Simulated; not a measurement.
# Mo2Te2Co2, PBE: a self-consistent calculation at fixed positions

Program: an electronic-structure code (development build), plane waves with its own PAW datasets. The cell is strained, with displaced atoms. It was generated, and needn't be a real material.

## Input

Lengths are in Å, energies in eV and positions fractional. Keys for the starting density, mixing and convergence are left out.

```yaml
crystal:
  lattice:
    - [5.295638, -0.002268, -0.007451]
    - [-0.002185, 5.101627, 0.000241]
    - [-0.012567, 0.000423, 8.925721]
  atoms:
    - { symbol: Mo, position: [0.970154, 0.003554, 0.55664], spin: 2, spin_axis: [-0.00141, 5.0e-05, 1.0] }
    - { symbol: Mo, position: [0.465657, 0.481352, 0.481917], spin: -2, spin_axis: [-0.00141, 5.0e-05, 1.0] }
    - { symbol: Te, position: [0.960507, 0.034686, 0.003993] }
    - { symbol: Te, position: [0.515095, 0.490438, 0.982142] }
    - { symbol: Co, position: [0.045905, 0.54363, 0.282793], spin: 3, spin_axis: [-0.00141, 5.0e-05, 1.0] }
    - { symbol: Co, position: [0.482141, 0.967503, 0.725021], spin: -3, spin_axis: [-0.00141, 5.0e-05, 1.0] }
kpoints:
  mp_grid: { grid: [4, 4, 2], shift: [0.0, 0.5, 0.5] }
magnetization:
  noncollinear: true
  spin_orbit: false
scf:
  occupations: { method: methfessel_paxton, width: 0.2488 }
hamiltonian:
  pseudopotentials: { kind: paw }
  xc: pbe
basis:
  ecutwfc: 420
```

## Result

- Free energy: -34109.6356 eV per cell, -5684.9393 eV per atom (its zero depends on the PAW datasets)
- Energy extrapolated to zero smearing: -34109.6446 eV per cell
- Valence electrons: 94
- k-points at the start of the run: 16
- Spin: spinor wavefunctions
- Total spin moment of the cell: about (0.0, 0.0, 0.0) μB

Electrons near each atom are the smooth valence density's integral over a sphere (radii in Å: Mo 1.40, Te 1.40, Co 1.39). The spheres may overlap, only waves up to 11 Å⁻¹ are summed, and the values aren't ionic charges. The spin moments are the program's own, under a smooth weight round each atom that overlaps its neighbours', so an atom can show some of a neighbour's spin and they needn't add up to the total.

| Atom | Electrons | Spin moment (x, y, z), μB |
|---|---|---|
| Mo 1 | 12.01 | 0.00, 0.00, 2.69 |
| Mo 2 | 12.02 | 0.00, 0.00, -2.67 |
| Te 3 | 13.82 | 0.00, 0.00, -0.03 |
| Te 4 | 13.81 | 0.00, 0.00, 0.01 |
| Co 5 | 15.74 | 0.00, 0.00, 1.98 |
| Co 6 | 15.78 | 0.00, 0.00, -1.97 |

Long-wave Fourier components of the smooth valence density, as its integral over the cell times exp(-iG·r), in electrons:

| h k l | d, Å | Re | Im |
|---|---|---|---|
| 0 0 1 | 8.926 | -1.13 | 4.48 |
| 1 0 0 | 5.296 | -0.83 | -1.91 |
| 0 1 0 | 5.102 | 0.05 | 2.02 |
| 1 0 -1 | 4.560 | 3.14 | 30.7 |
| 1 0 1 | 4.549 | -3.78 | -19.2 |
| 0 0 2 | 4.463 | 14.9 | -1.01 |
| 0 1 1 | 4.429 | 1.84 | 27.5 |
| 0 1 -1 | 4.429 | 0.06 | -33.9 |
| 1 -1 0 | 3.676 | 11.2 | 7.55 |
| 1 1 0 | 3.672 | 14.8 | 7.51 |
| 1 0 -2 | 3.417 | -3.34 | 8.61 |
| 1 0 2 | 3.408 | 1.56 | 6.90 |
| 1 -1 -1 | 3.401 | 9.15 | -2.52 |
| 1 1 -1 | 3.398 | -1.93 | -6.43 |

This state isn't known to be the ground state.
